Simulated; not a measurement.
# Ru3Si2Lu, r2SCAN with spin-orbit coupling: a self-consistent calculation at fixed positions

Program: an electronic-structure code (development build), plane waves with its own PAW datasets. The cell is a known structure type with other elements put in, at an estimated volume. It was generated, and needn't be a real material.

## Input

Lengths are in Å, energies in eV and positions fractional. Keys for the starting density, mixing and convergence are left out.

```yaml
crystal:
  lattice:
    - [2.837747, 4.91512, 0.0]
    - [-2.837747, 4.91512, 0.0]
    - [0.0, 0.0, 3.07136]
  atoms:
    - { symbol: Ru, position: [0.5, 0.5, 0.5], spin: 2, spin_axis: [0.0, 0.0, 1.0] }
    - { symbol: Ru, position: [0.5, 0.0, 0.5], spin: 2, spin_axis: [0.0, 0.0, 1.0] }
    - { symbol: Ru, position: [0.0, 0.5, 0.5], spin: 2, spin_axis: [0.0, 0.0, 1.0] }
    - { symbol: Si, position: [0.3333, 0.3334, 0.0] }
    - { symbol: Si, position: [0.6666, 0.6667, 0.0] }
    - { symbol: Lu, position: [0.0, 0.0, 0.0] }
kpoints:
  mp_grid: { grid: [4, 4, 6], shift: [0.0, 0.0, 0.0] }
magnetization:
  noncollinear: true
  spin_orbit: true
scf:
  occupations: { method: fermi_dirac }
hamiltonian:
  pseudopotentials: { kind: paw_fr }
  xc: r2scan
basis:
  ecutwfc: 500
```

## Result

- Free energy: -33652.1067 eV per cell, -5608.6844 eV per atom (its zero depends on the PAW datasets)
- Energy extrapolated to zero smearing: -33652.0765 eV per cell
- Valence electrons: 81
- k-points at the start of the run: 40
- Spin: spinor wavefunctions, with every site's spin moment under 0.01 μB

Electrons near each atom are the smooth valence density's integral over a sphere (radii in Å: Ru 1.40, Si 1.40, Lu 1.40). The spheres may overlap, only waves up to 11 Å⁻¹ are summed, and the values aren't ionic charges.

| Atom | Electrons |
|---|---|
| Ru 1 | 15.88 |
| Ru 2 | 15.88 |
| Ru 3 | 15.88 |
| Si 4 | 5.02 |
| Si 5 | 5.02 |
| Lu 6 | 22.82 |

Long-wave Fourier components of the smooth valence density, as the integral over the cell of the density times exp(-iG·r), in electrons:

| h k l | d, Å | Re | Im |
|---|---|---|---|
| 0 1 0 | 4.915 | 5.55 | 0.00 |
| 1 0 0 | 4.915 | 5.55 | 0.00 |
| 1 1 0 | 4.915 | 5.55 | 0.00 |
| 0 0 1 | 3.071 | -10.1 | 0.00 |
| 1 -1 0 | 2.838 | 9.08 | 0.00 |
| 1 2 0 | 2.838 | 9.08 | 0.00 |
| 2 1 0 | 2.838 | 9.08 | 0.00 |
| 0 1 1 | 2.605 | 23.4 | 0.00 |
| 0 1 -1 | 2.605 | 23.4 | 0.00 |
| 1 0 1 | 2.605 | 23.4 | 0.00 |
| 1 0 -1 | 2.605 | 23.4 | 0.00 |
| 1 1 1 | 2.605 | 23.4 | 0.00 |
| 1 1 -1 | 2.605 | 23.4 | 0.00 |
| 0 2 0 | 2.458 | 37.8 | 0.00 |

This state isn't known to be the ground state.
